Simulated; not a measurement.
# B3N6LiSr4, a composed functional: a self-consistent calculation at fixed positions

Program: an electronic-structure code (development build), plane waves with its own PAW datasets. The cell matches entry 8103449 of the Crystallography Open Database, at 0.988 times its volume per atom.

## Input

Lengths are in Å, energies in eV and positions fractional. Keys for the starting density, mixing and convergence are left out.

```yaml
crystal:
  lattice:
    - [-3.713, 3.713, 3.713]
    - [3.713, -3.713, 3.713]
    - [3.713, 3.713, -3.713]
  atoms:
    - { symbol: B, position: [0.0, 0.5, 0.5] }
    - { symbol: B, position: [0.5, 0.0, 0.5] }
    - { symbol: B, position: [0.5, 0.5, 0.0] }
    - { symbol: "N", position: [0.0, 0.3179, 0.3179] }
    - { symbol: "N", position: [0.3179, 0.0, 0.3179] }
    - { symbol: "N", position: [0.0, 0.6821, 0.6821] }
    - { symbol: "N", position: [0.6821, 0.0, 0.6821] }
    - { symbol: "N", position: [0.3179, 0.3179, 0.0] }
    - { symbol: "N", position: [0.6821, 0.6821, 0.0] }
    - { symbol: Li, position: [0.0, 0.0, 0.0] }
    - { symbol: Sr, position: [0.5, 0.5, 0.5] }
    - { symbol: Sr, position: [0.5, 0.0, 0.0] }
    - { symbol: Sr, position: [0.0, 0.0, 0.5] }
    - { symbol: Sr, position: [0.0, 0.5, 0.0] }
kpoints:
  mp_grid: { grid: [4, 4, 4], shift: [0.0, 0.0, 0.0] }
magnetization:
  spin_polarized: false
scf:
  occupations: { method: cold, width: 0.0222 }
  lower_state_search: "off"
hamiltonian:
  pseudopotentials: { kind: paw }
  xc: { exchange: slater, correlation: lyp }
basis:
  ecutwfc: 420
```

## Result

- Free energy: -16461.8265 eV per cell, -1175.8448 eV per atom (its zero depends on the PAW datasets)
- Energy extrapolated to zero smearing: -16461.8265 eV per cell
- Valence electrons: 82
- k-points at the start of the run: 8
- Spin: not polarised

Electrons near each atom are the smooth valence density's integral over a sphere (radii in Å: B 1.15, N 1.02, Li 1.40, Sr 1.40). The spheres may overlap, only waves up to 11 Å⁻¹ are summed, and the values aren't ionic charges.

| Atom | Electrons |
|---|---|
| B 1 | 4.34 |
| B 2 | 4.34 |
| B 3 | 4.34 |
| N 4 | 5.02 |
| N 5 | 5.02 |
| N 6 | 5.02 |
| N 7 | 5.02 |
| N 8 | 5.02 |
| N 9 | 5.02 |
| Li 10 | 2.82 |
| Sr 11 | 8.10 |
| Sr 12 | 8.10 |
| Sr 13 | 8.10 |
| Sr 14 | 8.10 |

Long-wave Fourier components of the smooth valence density, as its integral over the cell times exp(-iG·r), in electrons:

| h k l | d, Å | Re | Im |
|---|---|---|---|
| 0 0 1 | 5.251 | 1.87 | 0.00 |
| 0 1 0 | 5.251 | 1.87 | 0.00 |
| 0 1 -1 | 5.251 | 1.87 | 0.00 |
| 1 0 0 | 5.251 | 1.87 | 0.00 |
| 1 0 -1 | 5.251 | 1.87 | 0.00 |
| 1 -1 0 | 5.251 | 1.87 | 0.00 |
| 1 1 -1 | 3.713 | -5.25 | 0.00 |
| 1 -1 1 | 3.713 | -5.25 | 0.00 |
| 1 -1 -1 | 3.713 | -5.25 | 0.00 |
| 0 1 1 | 3.032 | -10.0 | 0.00 |
| 0 1 -2 | 3.032 | -10.0 | 0.00 |
| 0 2 -1 | 3.032 | -10.0 | 0.00 |
| 1 0 1 | 3.032 | -10.0 | 0.00 |
| 1 0 -2 | 3.032 | -10.0 | 0.00 |

This state isn't known to be the ground state.
